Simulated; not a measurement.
# YbSi2, r2SCAN: a self-consistent calculation at fixed positions

Program: an electronic-structure code (development build), plane waves with its own PAW datasets. The cell matches entry 1541295 of the Crystallography Open Database, at 1.006 times its volume per atom.

## Input

Lengths are in Å, energies in eV and positions fractional. Keys for the starting density, mixing and convergence are left out.

```yaml
crystal:
  lattice:
    - [1.884384, 3.263848, 0.0]
    - [-1.884384, 3.263848, 0.0]
    - [0.0, 0.0, 4.099471]
  atoms:
    - { symbol: Yb, position: [0.0, 0.0, 0.0] }
    - { symbol: Si, position: [0.3333, 0.3334, 0.5] }
    - { symbol: Si, position: [0.6666, 0.6667, 0.5] }
kpoints:
  mp_grid: { grid: [6, 6, 5], shift: [0.0, 0.0, 0.5] }
magnetization:
  spin_polarized: false
scf:
  occupations: { method: fermi_dirac, width: 0.0752 }
  lower_state_search: standard
hamiltonian:
  pseudopotentials: { kind: paw }
  xc: r2scan
basis:
  ecutwfc: 500
```

## Result

- Free energy: -15085.1858 eV per cell, -5028.3953 eV per atom (its zero depends on the PAW datasets)
- Energy extrapolated to zero smearing: -15085.1779 eV per cell
- Valence electrons: 32
- k-points at the start of the run: 39
- Spin: not polarised

Electrons near each atom are the smooth valence density's integral over a sphere (radii in Å: Yb 1.40, Si 1.40). The spheres may overlap, only waves up to 11 Å⁻¹ are summed, and the values aren't ionic charges.

| Atom | Electrons |
|---|---|
| Yb 1 | 22.21 |
| Si 2 | 4.06 |
| Si 3 | 4.06 |

Long-wave Fourier components of the smooth valence density, as its integral over the cell times exp(-iG·r), in electrons:

| h k l | d, Å | Re | Im |
|---|---|---|---|
| 0 0 1 | 4.099 | 15.1 | 0.00 |
| 0 1 0 | 3.264 | 15.8 | 0.00 |
| 1 0 0 | 3.264 | 15.8 | 0.00 |
| 1 1 0 | 3.264 | 15.8 | 0.00 |
| 0 1 1 | 2.553 | 15.4 | 0.00 |
| 0 1 -1 | 2.553 | 15.4 | 0.00 |
| 1 0 1 | 2.553 | 15.4 | 0.00 |
| 1 0 -1 | 2.553 | 15.4 | 0.00 |
| 1 1 1 | 2.553 | 15.4 | 0.00 |
| 1 1 -1 | 2.553 | 15.4 | 0.00 |
| 0 0 2 | 2.050 | 12.3 | 0.00 |
| 1 -1 0 | 1.884 | 10.9 | 0.00 |
| 2 1 0 | 1.884 | 10.9 | 0.00 |
| 1 2 0 | 1.884 | 10.9 | 0.00 |

This state isn't known to be the ground state.
